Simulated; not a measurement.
# Se4Sn4, a composed functional: a self-consistent calculation at fixed positions

Program: an electronic-structure code (development build), plane waves with its own PAW datasets. The cell matches entry 1537675 of the Crystallography Open Database, at 1.000 times its volume per atom.

## Input

Lengths are in Å, energies in eV and positions fractional. Keys for the starting density, mixing and convergence are left out.

```yaml
crystal:
  lattice:
    - [11.36800512, 0.0, 0.0]
    - [0.0, 4.18526556, 0.0]
    - [0.0, 0.0, 4.43822117]
  atoms:
    - { symbol: Se, position: [0.8555, 0.25, 0.4828] }
    - { symbol: Se, position: [0.6445, 0.75, 0.9828] }
    - { symbol: Se, position: [0.3555, 0.25, 0.0172] }
    - { symbol: Se, position: [0.1445, 0.75, 0.5172] }
    - { symbol: Sn, position: [0.1187, 0.25, 0.0988] }
    - { symbol: Sn, position: [0.3813, 0.75, 0.5988] }
    - { symbol: Sn, position: [0.6187, 0.25, 0.4012] }
    - { symbol: Sn, position: [0.8813, 0.75, 0.9012] }
kpoints:
  mp_grid: { grid: [2, 4, 4], shift: [0.0, 0.5, 0.0] }
magnetization:
  spin_polarized: false
scf:
  occupations: { method: fermi_dirac, width: 0.0208 }
  lower_state_search: "off"
hamiltonian:
  pseudopotentials: { kind: paw }
  xc: { exchange: r2scan, correlation: pbe }
basis:
  ecutwfc: 500
```

## Result

- Free energy: -46067.1128 eV per cell, -5758.3891 eV per atom (its zero depends on the PAW datasets)
- Energy extrapolated to zero smearing: -46067.1128 eV per cell
- Valence electrons: 120
- k-points at the start of the run: 12
- Spin: not polarised

Electrons near each atom are the smooth valence density's integral over a sphere (radii in Å: Se 1.40, Sn 1.40). The spheres may overlap, only waves up to 11 Å⁻¹ are summed, and the values aren't ionic charges.

| Atom | Electrons |
|---|---|
| Se 1 | 15.07 |
| Se 2 | 15.07 |
| Se 3 | 15.07 |
| Se 4 | 15.07 |
| Sn 5 | 12.02 |
| Sn 6 | 12.02 |
| Sn 7 | 12.02 |
| Sn 8 | 12.02 |

Long-wave Fourier components of the smooth valence density, as its integral over the cell times exp(-iG·r), in electrons:

| h k l | d, Å | Re | Im |
|---|---|---|---|
| 2 0 0 | 5.684 | -9.96 | 0.00 |
| 1 0 1 | 4.134 | -7.28 | 0.00 |
| 1 0 -1 | 4.134 | -7.28 | 0.00 |
| 2 0 1 | 3.498 | -16.0 | 0.00 |
| 2 0 -1 | 3.498 | 16.0 | 0.00 |
| 2 1 0 | 3.370 | 10.1 | 0.00 |
| 2 -1 0 | 3.370 | -10.1 | 0.00 |
| 0 1 1 | 3.045 | -23.7 | 0.00 |
| 0 1 -1 | 3.045 | 23.7 | 0.00 |
| 1 1 1 | 2.941 | -51.4 | 0.00 |
| 1 1 -1 | 2.941 | -51.4 | 0.00 |
| 1 -1 1 | 2.941 | 51.4 | 0.00 |
| 1 -1 -1 | 2.941 | 51.4 | 0.00 |
| 3 0 1 | 2.882 | 23.1 | 0.00 |

This state isn't known to be the ground state.
